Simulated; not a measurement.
# LaHg, r2SCAN: a self-consistent calculation at fixed positions

Program: an electronic-structure code (development build), plane waves with its own PAW datasets. The cell is a known structure type with other elements put in, at an estimated volume. It was generated, and needn't be a real material.

## Input

Lengths are in Å, energies in eV and positions fractional. Keys for the starting density, mixing and convergence are left out.

```yaml
crystal:
  lattice:
    - [4.012887, 0.0, 0.0]
    - [0.0, 4.012887, 0.0]
    - [0.0, 0.0, 4.012887]
  atoms:
    - { symbol: La, position: [0.5, 0.5, 0.5] }
    - { symbol: Hg, position: [0.0, 0.0, 0.0] }
kpoints:
  mp_grid: { grid: [5, 5, 5], shift: [0.0, 0.0, 0.0] }
magnetization:
  spin_polarized: false
scf:
  occupations: { method: fermi_dirac, width: 0.0116 }
  lower_state_search: "off"
hamiltonian:
  pseudopotentials: { kind: paw }
  xc: r2scan
basis:
  ecutwfc: 500
```

## Result

- Free energy: -20093.5794 eV per cell, -10046.7897 eV per atom (its zero depends on the PAW datasets)
- Energy extrapolated to zero smearing: -20093.5784 eV per cell
- Valence electrons: 31
- k-points at the start of the run: 10
- Spin: not polarised

Electrons near each atom are the smooth valence density's integral over a sphere (radii in Å: La 1.40, Hg 1.40). The spheres may overlap, only waves up to 11 Å⁻¹ are summed, and the values aren't ionic charges.

| Atom | Electrons |
|---|---|
| La 1 | 8.11 |
| Hg 2 | 18.62 |

Long-wave Fourier components of the smooth valence density, as its integral over the cell times exp(-iG·r), in electrons:

| h k l | d, Å | Re | Im |
|---|---|---|---|
| 0 0 1 | 4.013 | 9.40 | 0.00 |
| 0 1 0 | 4.013 | 9.40 | 0.00 |
| 1 0 0 | 4.013 | 9.40 | 0.00 |
| 0 1 1 | 2.837 | 15.4 | 0.00 |
| 0 1 -1 | 2.837 | 15.4 | 0.00 |
| 1 0 1 | 2.837 | 15.4 | 0.00 |
| 1 0 -1 | 2.837 | 15.4 | 0.00 |
| 1 1 0 | 2.837 | 15.4 | 0.00 |
| 1 -1 0 | 2.837 | 15.4 | 0.00 |
| 1 1 1 | 2.317 | 7.10 | 0.00 |
| 1 1 -1 | 2.317 | 7.10 | 0.00 |
| 1 -1 1 | 2.317 | 7.10 | 0.00 |
| 1 -1 -1 | 2.317 | 7.10 | 0.00 |
| 0 0 2 | 2.006 | 9.18 | 0.00 |

This state isn't known to be the ground state.
